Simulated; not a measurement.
# B4Cu4Lu4, PBE +U: a self-consistent calculation at fixed positions

Program: an electronic-structure code (development build), plane waves with its own PAW datasets. The cell is a known structure type with other elements put in, at an estimated volume. It was generated, and needn't be a real material.

## Input

Lengths are in Å, energies in eV and positions fractional. Keys for the starting density, mixing and convergence are left out.

```yaml
crystal:
  lattice:
    - [1.93178056, 3.34593728, 0.0]
    - [-1.93178056, 3.34593728, 0.0]
    - [0.0, 0.0, 13.17165474]
  atoms:
    - { symbol: B, position: [0.3333, 0.3334, 0.375] }
    - { symbol: B, position: [0.3333, 0.3334, 0.875] }
    - { symbol: B, position: [0.6666, 0.6667, 0.125] }
    - { symbol: B, position: [0.6666, 0.6667, 0.625] }
    - { symbol: Cu, position: [0.3333, 0.3334, 0.125] }
    - { symbol: Cu, position: [0.3333, 0.3334, 0.625] }
    - { symbol: Cu, position: [0.6666, 0.6667, 0.375] }
    - { symbol: Cu, position: [0.6666, 0.6667, 0.875] }
    - { symbol: Lu, position: [0.0, 0.0, 0.0] }
    - { symbol: Lu, position: [0.0, 0.0, 0.5] }
    - { symbol: Lu, position: [0.0, 0.0, 0.25] }
    - { symbol: Lu, position: [0.0, 0.0, 0.75] }
kpoints:
  mp_grid: { grid: [5, 5, 2], shift: [0.0, 0.0, 0.5] }
magnetization:
  spin_polarized: false
scf:
  occupations: { method: fermi_dirac, width: 0.0981 }
hamiltonian:
  pseudopotentials: { kind: paw }
  xc: pbe
  hubbard:
    projectors: all-electron-ortho-atomic
    sites: [{ species: Cu, l: d, u_eff: 5.81 }]
basis:
  ecutwfc: 420
```

## Result

- Free energy: -86051.6385 eV per cell, -7170.9699 eV per atom (its zero depends on the PAW datasets)
- Energy extrapolated to zero smearing: -86051.4697 eV per cell
- Valence electrons: 188
- k-points at the start of the run: 9
- Spin: not polarised

Electrons near each atom are the smooth valence density's integral over a sphere (radii in Å: B 1.15, Cu 1.40, Lu 1.40). The spheres may overlap, only waves up to 11 Å⁻¹ are summed, and the values aren't ionic charges.

| Atom | Electrons |
|---|---|
| B 1 | 2.65 |
| B 2 | 2.65 |
| B 3 | 2.65 |
| B 4 | 2.65 |
| Cu 5 | 19.01 |
| Cu 6 | 19.01 |
| Cu 7 | 19.01 |
| Cu 8 | 19.01 |
| Lu 9 | 23.01 |
| Lu 10 | 23.01 |
| Lu 11 | 23.01 |
| Lu 12 | 23.01 |

Eigenvalues of the Hubbard occupation matrices (for one spin):

- Cu 5 3d: 0.96 0.96 0.97 0.98 0.98
- Cu 6 3d: 0.96 0.96 0.97 0.98 0.98
- Cu 7 3d: 0.96 0.96 0.97 0.98 0.98
- Cu 8 3d: 0.96 0.96 0.97 0.98 0.98

Long-wave Fourier components of the smooth valence density, as its integral over the cell times exp(-iG·r), in electrons:

| h k l | d, Å | Re | Im |
|---|---|---|---|
| 0 1 0 | 3.346 | 39.1 | 0.01 |
| 1 0 0 | 3.346 | 39.1 | -0.01 |
| 1 1 0 | 3.346 | 39.1 | 0.00 |
| 0 0 4 | 3.293 | 5.10 | 0.00 |
| 0 1 2 | 2.983 | -45.7 | 0.01 |
| 0 1 -2 | 2.983 | 45.7 | -0.01 |
| 1 0 2 | 2.983 | -45.7 | -0.01 |
| 1 0 -2 | 2.983 | 45.7 | 0.01 |
| 1 1 2 | 2.983 | 45.7 | 0.00 |
| 1 1 -2 | 2.983 | -45.7 | 0.00 |
| 0 1 4 | 2.347 | 85.1 | -0.01 |
| 0 1 -4 | 2.347 | 85.1 | -0.01 |
| 1 0 4 | 2.347 | 85.1 | 0.01 |
| 1 0 -4 | 2.347 | 85.1 | 0.01 |

This state isn't known to be the ground state.
